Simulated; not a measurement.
# H4Ca8N4, PBE: a self-consistent calculation at fixed positions

Program: an electronic-structure code (development build), plane waves with its own PAW datasets. The cell is strained, with displaced atoms. It was generated, and needn't be a real material.

## Input

Lengths are in Å, energies in eV and positions fractional. Keys for the starting density, mixing and convergence are left out.

```yaml
crystal:
  lattice:
    - [0.053615, 4.960003, 5.043957]
    - [5.079252, -0.019694, 5.117267]
    - [4.999196, 4.953256, 0.060362]
  atoms:
    - { symbol: H, position: [0.011812, 0.00982, 0.992224] }
    - { symbol: H, position: [0.494137, 0.002417, 0.005567] }
    - { symbol: H, position: [0.010214, 0.998995, 0.492953] }
    - { symbol: H, position: [0.992706, 0.499465, 0.004628] }
    - { symbol: Ca, position: [0.235495, 0.253219, 0.247159] }
    - { symbol: Ca, position: [0.238958, 0.75033, 0.753526] }
    - { symbol: Ca, position: [0.253742, 0.247607, 0.759278] }
    - { symbol: Ca, position: [0.742353, 0.256083, 0.761383] }
    - { symbol: Ca, position: [0.761021, 0.255958, 0.236924] }
    - { symbol: Ca, position: [0.7488, 0.743, 0.751162] }
    - { symbol: Ca, position: [0.248756, 0.742113, 0.260679] }
    - { symbol: Ca, position: [0.750109, 0.746495, 0.250837] }
    - { symbol: "N", position: [0.493201, 0.491937, 0.496326] }
    - { symbol: "N", position: [0.004387, 0.502858, 0.492952] }
    - { symbol: "N", position: [0.500836, 0.496797, 0.001812] }
    - { symbol: "N", position: [0.499098, 0.01115, 0.49532] }
kpoints:
  mp_grid: { grid: [3, 3, 3], shift: [0.5, 0.5, 0.5] }
magnetization:
  spin_polarized: false
scf:
  occupations: { method: methfessel_paxton, width: 0.2432 }
  lower_state_search: "off"
hamiltonian:
  pseudopotentials: { kind: paw }
  xc: pbe
basis:
  ecutwfc: 420
```

## Result

- Free energy: -16143.9734 eV per cell, -1008.9983 eV per atom (its zero depends on the PAW datasets)
- Energy extrapolated to zero smearing: -16143.9856 eV per cell
- Valence electrons: 104
- k-points at the start of the run: 14
- Spin: not polarised

Electrons near each atom are the smooth valence density's integral over a sphere (radii in Å: H 0.66, Ca 1.40, N 1.02). The spheres may overlap, only waves up to 11 Å⁻¹ are summed, and the values aren't ionic charges.

| Atom | Electrons |
|---|---|
| H 1 | 0.65 |
| H 2 | 0.65 |
| H 3 | 0.65 |
| H 4 | 0.66 |
| Ca 5 | 8.56 |
| Ca 6 | 8.53 |
| Ca 7 | 8.58 |
| Ca 8 | 8.57 |
| Ca 9 | 8.58 |
| Ca 10 | 8.57 |
| Ca 11 | 8.61 |
| Ca 12 | 8.55 |
| N 13 | 4.67 |
| N 14 | 4.67 |
| N 15 | 4.67 |
| N 16 | 4.62 |

Long-wave Fourier components of the smooth valence density, as its integral over the cell times exp(-iG·r), in electrons:

| h k l | d, Å | Re | Im |
|---|---|---|---|
| 0 1 0 | 5.850 | -9.58 | -0.69 |
| 1 1 1 | 5.819 | 6.84 | -0.86 |
| 1 0 0 | 5.739 | -6.69 | -0.45 |
| 0 0 1 | 5.728 | -6.46 | -0.59 |
| 1 1 0 | 5.049 | -0.04 | -0.09 |
| 0 1 1 | 5.011 | -0.02 | -1.11 |
| 1 0 1 | 4.966 | 0.00 | 0.03 |
| 1 2 1 | 3.605 | -0.02 | 0.99 |
| 0 1 -1 | 3.545 | -0.10 | -2.10 |
| 1 -1 0 | 3.537 | -0.09 | -1.01 |
| 2 1 1 | 3.536 | -0.10 | 2.72 |
| 1 1 2 | 3.518 | 0.09 | 1.42 |
| 1 0 -1 | 3.510 | -0.08 | 2.17 |
| 1 2 0 | 3.064 | -7.04 | -0.54 |

This state isn't known to be the ground state.
